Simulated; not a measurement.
# I3CsGe, r2SCAN: a self-consistent calculation at fixed positions

Program: an electronic-structure code (development build), plane waves with its own PAW datasets. The cell is disordered. It was generated, and needn't be a real material.

## Input

Lengths are in Å, energies in eV and positions fractional. Keys for the starting density, mixing and convergence are left out.

```yaml
crystal:
  lattice:
    - [6.553911, -1.151216, -0.002135]
    - [0.092758, 6.369198, 0.890874]
    - [-0.459848, 0.517359, 5.906202]
  atoms:
    - { symbol: I, position: [0.802308, 0.423569, 0.477473] }
    - { symbol: I, position: [0.791559, 0.880438, 0.899195] }
    - { symbol: I, position: [0.087875, 0.449418, 0.971218] }
    - { symbol: Cs, position: [0.330137, 0.85826, 0.395948] }
    - { symbol: Ge, position: [0.591874, 0.377682, 0.97452] }
kpoints:
  mp_grid: { grid: [3, 3, 3], shift: [0.0, 0.0, 0.0] }
magnetization:
  spin_polarized: false
scf:
  occupations: { method: fermi_dirac, width: 0.0145 }
  lower_state_search: "off"
hamiltonian:
  pseudopotentials: { kind: paw }
  xc: r2scan
basis:
  ecutwfc: 500
```

## Result

- Free energy: -32575.3145 eV per cell, -6515.0629 eV per atom (its zero depends on the PAW datasets)
- Energy extrapolated to zero smearing: -32575.3145 eV per cell
- Valence electrons: 74
- k-points at the start of the run: 14
- Spin: not polarised

Electrons near each atom are the smooth valence density's integral over a sphere (radii in Å: I 1.40, Cs 1.40, Ge 1.40). The spheres may overlap, only waves up to 11 Å⁻¹ are summed, and the values aren't ionic charges.

| Atom | Electrons |
|---|---|
| I 1 | 15.04 |
| I 2 | 15.04 |
| I 3 | 15.06 |
| Cs 4 | 6.66 |
| Ge 5 | 12.21 |

Long-wave Fourier components of the smooth valence density, as its integral over the cell times exp(-iG·r), in electrons:

| h k l | d, Å | Re | Im |
|---|---|---|---|
| 1 0 0 | 6.560 | 7.85 | 21.9 |
| 0 1 0 | 6.208 | -21.2 | -4.80 |
| 0 0 1 | 5.787 | 18.7 | 7.25 |
| 1 -1 0 | 4.864 | -9.97 | -3.94 |
| 0 1 1 | 4.766 | -5.44 | 0.07 |
| 1 0 -1 | 4.472 | 10.5 | -2.68 |
| 1 1 0 | 4.222 | -3.84 | -0.70 |
| 1 0 1 | 4.219 | -5.97 | 3.88 |
| 1 -1 -1 | 4.180 | 21.8 | 4.31 |
| 0 1 -1 | 3.846 | -1.56 | -3.36 |
| 1 1 1 | 3.598 | -19.3 | 22.4 |
| 1 -1 1 | 3.390 | 8.70 | 19.6 |
| 2 0 0 | 3.280 | -11.1 | -4.04 |
| 1 1 -1 | 3.250 | 2.37 | 29.5 |

This state isn't known to be the ground state.
